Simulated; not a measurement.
# TmBe2, r2SCAN: a self-consistent calculation at fixed positions

Program: an electronic-structure code (development build), plane waves with its own PAW datasets. The cell is a known structure type with other elements put in, at an estimated volume. It was generated, and needn't be a real material.

## Input

Lengths are in Å, energies in eV and positions fractional. Keys for the starting density, mixing and convergence are left out.

```yaml
crystal:
  lattice:
    - [3.061268, 0.0, 0.0]
    - [-1.530634, 2.651139, 0.0]
    - [0.0, 0.0, 5.0298]
  atoms:
    - { symbol: Tm, position: [0.0, 0.0, 0.0] }
    - { symbol: Be, position: [0.33333, 0.66667, 0.25] }
    - { symbol: Be, position: [0.66667, 0.33333, 0.75] }
kpoints:
  mp_grid: { grid: [7, 7, 4], shift: [0.0, 0.0, 0.0] }
magnetization:
  spin_polarized: false
scf:
  occupations: { method: fermi_dirac, width: 0.0192 }
  lower_state_search: "off"
hamiltonian:
  pseudopotentials: { kind: paw }
  xc: r2scan
basis:
  ecutwfc: 500
```

## Result

- Free energy: -13100.3011 eV per cell, -4366.7670 eV per atom (its zero depends on the PAW datasets)
- Energy extrapolated to zero smearing: -13100.2971 eV per cell
- Valence electrons: 27
- k-points at the start of the run: 28
- Spin: not polarised

Electrons near each atom are the smooth valence density's integral over a sphere (radii in Å: Tm 1.40, Be 1.31). The spheres may overlap, only waves up to 11 Å⁻¹ are summed, and the values aren't ionic charges.

| Atom | Electrons |
|---|---|
| Tm 1 | 22.05 |
| Be 2 | 2.32 |
| Be 3 | 2.32 |

Long-wave Fourier components of the smooth valence density, as its integral over the cell times exp(-iG·r), in electrons:

| h k l | d, Å | Re | Im |
|---|---|---|---|
| 0 0 1 | 5.030 | 19.8 | 0.00 |
| 1 0 0 | 2.651 | 14.1 | 0.00 |
| 1 -1 0 | 2.651 | 14.1 | 0.00 |
| 0 1 0 | 2.651 | 14.1 | 0.00 |
| 0 0 2 | 2.515 | 13.6 | 0.00 |
| 1 0 1 | 2.345 | 12.9 | 0.00 |
| 1 0 -1 | 2.345 | 13.5 | 0.00 |
| 1 -1 1 | 2.345 | 13.5 | 0.00 |
| 1 -1 -1 | 2.345 | 12.9 | 0.00 |
| 0 1 1 | 2.345 | 13.5 | 0.00 |
| 0 1 -1 | 2.345 | 12.9 | 0.00 |
| 0 1 2 | 1.825 | 10.7 | 0.00 |
| 0 1 -2 | 1.825 | 10.2 | 0.00 |
| 1 0 2 | 1.825 | 10.2 | 0.00 |

This state isn't known to be the ground state.
